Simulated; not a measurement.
# ScB2Co3Si2Al2Sr3, PBE: a self-consistent calculation at fixed positions

Program: an electronic-structure code (development build), plane waves with its own PAW datasets. The cell is a stack of two films. It was generated, and needn't be a real material.

## Input

Lengths are in Å, energies in eV and positions fractional. Keys for the starting density, mixing and convergence are left out.

```yaml
crystal:
  lattice:
    - [3.636803, -0.0834, -0.037634]
    - [0.114343, -5.108348, -0.146482]
    - [-0.16251, 0.46136, 15.575233]
  atoms:
    - { symbol: Sc, position: [0.342004, 0.233035, 0.03906] }
    - { symbol: B, position: [0.332762, 0.743784, 0.110867] }
    - { symbol: B, position: [0.37481, 0.222802, 0.196513] }
    - { symbol: Co, position: [0.901831, 0.986559, 0.153631] }
    - { symbol: Co, position: [0.888987, 0.506385, 0.152658] }
    - { symbol: Co, position: [0.860197, 0.736984, 0.041451] }
    - { symbol: Si, position: [0.455238, 0.439178, 0.636523] }
    - { symbol: Si, position: [0.873712, 0.990555, 0.314192] }
    - { symbol: Al, position: [0.916162, 0.45529, 0.744583] }
    - { symbol: Al, position: [0.951207, 0.467962, 0.922817] }
    - { symbol: Sr, position: [0.434733, 0.977969, 0.821767] }
    - { symbol: Sr, position: [0.454434, 0.461733, 0.382737] }
    - { symbol: Sr, position: [0.911266, 0.978543, 0.583191] }
kpoints:
  mp_grid: { grid: [5, 4, 2], shift: [0.5, 0.5, 0.0] }
magnetization:
  spin_polarized: false
scf:
  occupations: { method: fermi_dirac }
  lower_state_search: "off"
hamiltonian:
  pseudopotentials: { kind: paw }
  xc: pbe
basis:
  ecutwfc: 420
```

## Result

- Free energy: -30802.8681 eV per cell, -2369.4514 eV per atom (its zero depends on the PAW datasets)
- Energy extrapolated to zero smearing: -30802.6679 eV per cell
- Valence electrons: 112
- k-points at the start of the run: 20
- Spin: not polarised

Electrons near each atom are the smooth valence density's integral over a sphere (radii in Å: Sc 1.40, B 1.15, Co 1.39, Si 1.40, Al 1.40, Sr 1.40). The spheres may overlap, only waves up to 11 Å⁻¹ are summed, and the values aren't ionic charges.

| Atom | Electrons |
|---|---|
| Sc 1 | 9.56 |
| B 2 | 2.71 |
| B 3 | 2.40 |
| Co 4 | 17.15 |
| Co 5 | 16.79 |
| Co 6 | 17.29 |
| Si 7 | 3.26 |
| Si 8 | 2.93 |
| Al 9 | 2.14 |
| Al 10 | 2.14 |
| Sr 11 | 8.07 |
| Sr 12 | 8.03 |
| Sr 13 | 8.06 |

Long-wave Fourier components of the smooth valence density, as its integral over the cell times exp(-iG·r), in electrons:

| h k l | d, Å | Re | Im |
|---|---|---|---|
| 0 0 1 | 15.553 | 36.2 | -28.6 |
| 0 0 2 | 7.777 | 5.85 | -38.6 |
| 0 0 3 | 5.184 | -12.6 | -22.8 |
| 0 1 0 | 5.098 | 3.94 | 6.85 |
| 0 1 -1 | 4.929 | -0.83 | 1.83 |
| 0 1 1 | 4.764 | 2.58 | 17.0 |
| 0 1 -2 | 4.381 | -9.51 | 10.7 |
| 0 1 2 | 4.155 | 3.97 | 2.87 |
| 0 0 4 | 3.888 | -23.1 | -9.10 |
| 0 1 -3 | 3.744 | -15.7 | -8.20 |
| 1 0 0 | 3.634 | 20.1 | 19.1 |
| 1 0 -1 | 3.553 | 1.99 | 27.0 |
| 0 1 3 | 3.535 | -2.92 | 10.2 |
| 1 0 1 | 3.524 | 27.9 | -6.97 |

This state isn't known to be the ground state.
